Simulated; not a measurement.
# Bi3In2Br2O5, r2SCAN: a self-consistent calculation at fixed positions

Program: an electronic-structure code (development build), plane waves with its own PAW datasets. The cell is a known structure type with other elements put in, then strained and with its atoms displaced. It was generated, and needn't be a real material.

## Input

Lengths are in Å, energies in eV and positions fractional. Keys for the starting density, mixing and convergence are left out.

```yaml
crystal:
  lattice:
    - [-0.003598, 4.137575, -0.038502]
    - [3.919897, -0.003598, -0.036798]
    - [2.06996, 2.183976, -12.620743]
  atoms:
    - { symbol: Bi, position: [0.496613, 0.474489, 0.994381] }
    - { symbol: Bi, position: [0.376889, 0.342006, 0.304585] }
    - { symbol: Bi, position: [0.638496, 0.719712, 0.689478] }
    - { symbol: In, position: [0.047844, 0.095086, 0.845251] }
    - { symbol: In, position: [0.917378, 0.927892, 0.151892] }
    - { symbol: Br, position: [0.198665, 0.194883, 0.588732] }
    - { symbol: Br, position: [0.769422, 0.774723, 0.415338] }
    - { symbol: O, position: [0.618311, 0.099346, 0.812101] }
    - { symbol: O, position: [0.110074, 0.60173, 0.822902] }
    - { symbol: O, position: [0.396842, 0.872444, 0.17435] }
    - { symbol: O, position: [0.877044, 0.410986, 0.185624] }
    - { symbol: O, position: [0.004649, 0.994078, 0.001428] }
kpoints:
  mp_grid: { grid: [5, 5, 2], shift: [0.5, 0.5, 0.5] }
magnetization:
  spin_polarized: false
scf:
  occupations: { method: fermi_dirac }
  lower_state_search: "off"
hamiltonian:
  pseudopotentials: { kind: paw }
  xc: r2scan
basis:
  ecutwfc: 500
```

## Result

- Free energy: -56881.6607 eV per cell, -4740.1384 eV per atom (its zero depends on the PAW datasets)
- Energy extrapolated to zero smearing: -56881.5935 eV per cell
- Valence electrons: 115
- k-points at the start of the run: 25
- Spin: not polarised

Electrons near each atom are the smooth valence density's integral over a sphere (radii in Å: Bi 1.40, In 1.40, Br 1.40, O 0.95). The spheres may overlap, only waves up to 11 Å⁻¹ are summed, and the values aren't ionic charges.

| Atom | Electrons |
|---|---|
| Bi 1 | 12.65 |
| Bi 2 | 12.59 |
| Bi 3 | 12.60 |
| In 4 | 12.26 |
| In 5 | 12.21 |
| Br 6 | 6.13 |
| Br 7 | 6.11 |
| O 8 | 5.73 |
| O 9 | 5.75 |
| O 10 | 5.68 |
| O 11 | 5.76 |
| O 12 | 5.79 |

Long-wave Fourier components of the smooth valence density, as its integral over the cell times exp(-iG·r), in electrons:

| h k l | d, Å | Re | Im |
|---|---|---|---|
| 0 0 1 | 12.580 | 22.9 | 0.61 |
| 0 0 2 | 6.290 | -17.6 | -0.40 |
| 0 0 3 | 4.193 | -4.03 | 0.95 |
| 1 0 1 | 4.094 | 4.54 | 1.77 |
| 1 0 0 | 4.070 | -0.18 | 3.03 |
| 0 1 1 | 3.884 | 0.46 | 1.65 |
| 0 1 0 | 3.862 | 5.06 | 0.16 |
| 1 0 2 | 3.738 | 9.64 | -1.64 |
| 1 0 -1 | 3.683 | 10.7 | -1.84 |
| 0 1 2 | 3.576 | 10.7 | -5.19 |
| 0 1 -1 | 3.526 | 8.70 | -5.53 |
| 1 0 3 | 3.225 | -14.0 | -1.66 |
| 1 0 -2 | 3.167 | -8.13 | -1.99 |
| 0 0 4 | 3.145 | -3.54 | 0.80 |

This state isn't known to be the ground state.
